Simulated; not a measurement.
# Se8Tm4Cu2Rb2, a composed functional: a self-consistent calculation at fixed positions

Program: an electronic-structure code (development build), plane waves with its own PAW datasets. The cell is a known structure type with other elements put in, at an estimated volume. It was generated, and needn't be a real material.

## Input

Lengths are in Å, energies in eV and positions fractional. Keys for the starting density, mixing and convergence are left out.

```yaml
crystal:
  lattice:
    - [4.097255, 0.0, 0.0]
    - [2.048627, -6.926765, 0.0]
    - [0.0, 0.0, -14.259249]
  atoms:
    - { symbol: Se, position: [0.4365, 0.127, 0.75] }
    - { symbol: Se, position: [0.5635, 0.873, 0.25] }
    - { symbol: Se, position: [0.0, 0.0, 0.0] }
    - { symbol: Se, position: [0.0, 0.0, 0.5] }
    - { symbol: Se, position: [0.734, 0.532, 0.8887] }
    - { symbol: Se, position: [0.266, 0.468, 0.3887] }
    - { symbol: Se, position: [0.266, 0.468, 0.1113] }
    - { symbol: Se, position: [0.734, 0.532, 0.6113] }
    - { symbol: Tm, position: [0.63424, 0.73152, 0.06436] }
    - { symbol: Tm, position: [0.36576, 0.26848, 0.56436] }
    - { symbol: Tm, position: [0.36576, 0.26848, 0.93564] }
    - { symbol: Tm, position: [0.63424, 0.73152, 0.43564] }
    - { symbol: Cu, position: [0.8397, 0.3206, 0.75] }
    - { symbol: Cu, position: [0.1603, 0.6794, 0.25] }
    - { symbol: Rb, position: [0.1129, 0.7742, 0.75] }
    - { symbol: Rb, position: [0.8871, 0.2258, 0.25] }
kpoints:
  mp_grid: { grid: [5, 3, 2], shift: [0.0, 0.5, 0.0] }
magnetization:
  spin_polarized: false
scf:
  occupations: { method: fermi_dirac, width: 0.0299 }
  lower_state_search: "off"
hamiltonian:
  pseudopotentials: { kind: paw }
  xc:
    exchange: { pbe: { weight: 1.0, kappa: 0.718, mu: 0.1387 } }
    correlation: lyp
basis:
  ecutwfc: 420
```

## Result

- Free energy: -114207.9763 eV per cell, -7137.9985 eV per atom (its zero depends on the PAW datasets)
- Energy extrapolated to zero smearing: -114207.8573 eV per cell
- Valence electrons: 276
- k-points at the start of the run: 16
- Spin: not polarised

Electrons near each atom are the smooth valence density's integral over a sphere (radii in Å: Se 1.40, Tm 1.40, Cu 1.40, Rb 1.40). The spheres may overlap, only waves up to 11 Å⁻¹ are summed, and the values aren't ionic charges.

| Atom | Electrons |
|---|---|
| Se 1 | 15.12 |
| Se 2 | 15.12 |
| Se 3 | 15.03 |
| Se 4 | 15.03 |
| Se 5 | 15.13 |
| Se 6 | 15.13 |
| Se 7 | 15.13 |
| Se 8 | 15.13 |
| Tm 9 | 20.82 |
| Tm 10 | 20.82 |
| Tm 11 | 20.82 |
| Tm 12 | 20.82 |
| Cu 13 | 18.57 |
| Cu 14 | 18.57 |
| Rb 15 | 7.53 |
| Rb 16 | 7.53 |

Long-wave Fourier components of the smooth valence density, as its integral over the cell times exp(-iG·r), in electrons:

| h k l | d, Å | Re | Im |
|---|---|---|---|
| 0 0 2 | 7.130 | 17.2 | 0.00 |
| 0 1 0 | 6.927 | -30.5 | 0.00 |
| 0 1 1 | 6.231 | 63.0 | 0.00 |
| 0 1 -1 | 6.231 | -63.0 | 0.00 |
| 0 1 2 | 4.968 | 5.51 | 0.00 |
| 0 1 -2 | 4.968 | 5.51 | 0.00 |
| 1 0 0 | 3.929 | -25.1 | 0.00 |
| 1 1 0 | 3.929 | -25.1 | 0.00 |
| 0 1 3 | 3.919 | 21.7 | 0.00 |
| 0 1 -3 | 3.919 | -21.7 | 0.00 |
| 1 0 1 | 3.788 | -21.3 | 0.00 |
| 1 0 -1 | 3.788 | 21.3 | 0.00 |
| 1 1 1 | 3.788 | 21.3 | 0.00 |
| 1 1 -1 | 3.788 | -21.3 | 0.00 |

This state isn't known to be the ground state.
